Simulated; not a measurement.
# Ag6I2O2, PBE: a self-consistent calculation at fixed positions

Program: an electronic-structure code (development build), plane waves with its own PAW datasets. The cell is a known structure type with other elements put in, at an estimated volume. It was generated, and needn't be a real material.

## Input

Lengths are in Å, energies in eV and positions fractional. Keys for the starting density, mixing and convergence are left out.

```yaml
crystal:
  lattice:
    - [3.313163, 5.738567, 0.0]
    - [-3.313163, 5.738567, 0.0]
    - [0.0, 0.0, 5.896812]
  atoms:
    - { symbol: Ag, position: [0.16078, 0.16078, 0.25] }
    - { symbol: Ag, position: [0.83922, 0.32156, 0.75] }
    - { symbol: Ag, position: [0.67844, 0.16078, 0.25] }
    - { symbol: Ag, position: [0.83922, 0.83922, 0.75] }
    - { symbol: Ag, position: [0.16078, 0.67844, 0.25] }
    - { symbol: Ag, position: [0.32156, 0.83922, 0.75] }
    - { symbol: I, position: [0.66667, 0.66666, 0.25] }
    - { symbol: I, position: [0.33333, 0.33334, 0.75] }
    - { symbol: O, position: [0.0, 0.0, 0.0] }
    - { symbol: O, position: [0.0, 0.0, 0.5] }
kpoints:
  mp_grid: { grid: [3, 3, 3], shift: [0.0, 0.0, 0.0] }
magnetization:
  spin_polarized: false
scf:
  occupations: { method: fermi_dirac, width: 0.03 }
  lower_state_search: "off"
hamiltonian:
  pseudopotentials: { kind: paw }
  xc: pbe
basis:
  ecutwfc: 420
```

## Result

- Free energy: -61697.7479 eV per cell, -6169.7748 eV per atom (its zero depends on the PAW datasets)
- Energy extrapolated to zero smearing: -61697.7427 eV per cell
- Valence electrons: 160
- k-points at the start of the run: 6
- Spin: not polarised

Electrons near each atom are the smooth valence density's integral over a sphere (radii in Å: Ag 1.40, I 1.40, O 0.95). The spheres may overlap, only waves up to 11 Å⁻¹ are summed, and the values aren't ionic charges.

| Atom | Electrons |
|---|---|
| Ag 1 | 17.85 |
| Ag 2 | 17.85 |
| Ag 3 | 17.85 |
| Ag 4 | 17.85 |
| Ag 5 | 17.85 |
| Ag 6 | 17.85 |
| I 7 | 14.97 |
| I 8 | 14.97 |
| O 9 | 5.50 |
| O 10 | 5.50 |

Long-wave Fourier components of the smooth valence density, as its integral over the cell times exp(-iG·r), in electrons:

| h k l | d, Å | Re | Im |
|---|---|---|---|
| 0 1 0 | 5.739 | 17.9 | 0.00 |
| 1 0 0 | 5.739 | 17.9 | 0.00 |
| 1 1 0 | 5.739 | 17.9 | 0.00 |
| 0 1 1 | 4.113 | -2.15 | 0.00 |
| 0 1 -1 | 4.113 | 2.15 | 0.00 |
| 1 0 1 | 4.113 | -2.15 | 0.00 |
| 1 0 -1 | 4.113 | 2.15 | 0.00 |
| 1 1 1 | 4.113 | 2.15 | 0.00 |
| 1 1 -1 | 4.113 | -2.15 | 0.00 |
| 1 2 0 | 3.313 | 4.59 | 0.00 |
| 1 -1 0 | 3.313 | 4.59 | 0.00 |
| 2 1 0 | 3.313 | 4.59 | 0.00 |
| 0 0 2 | 2.948 | -85.9 | 0.00 |
| 0 2 0 | 2.869 | -37.6 | 0.00 |

This state isn't known to be the ground state.
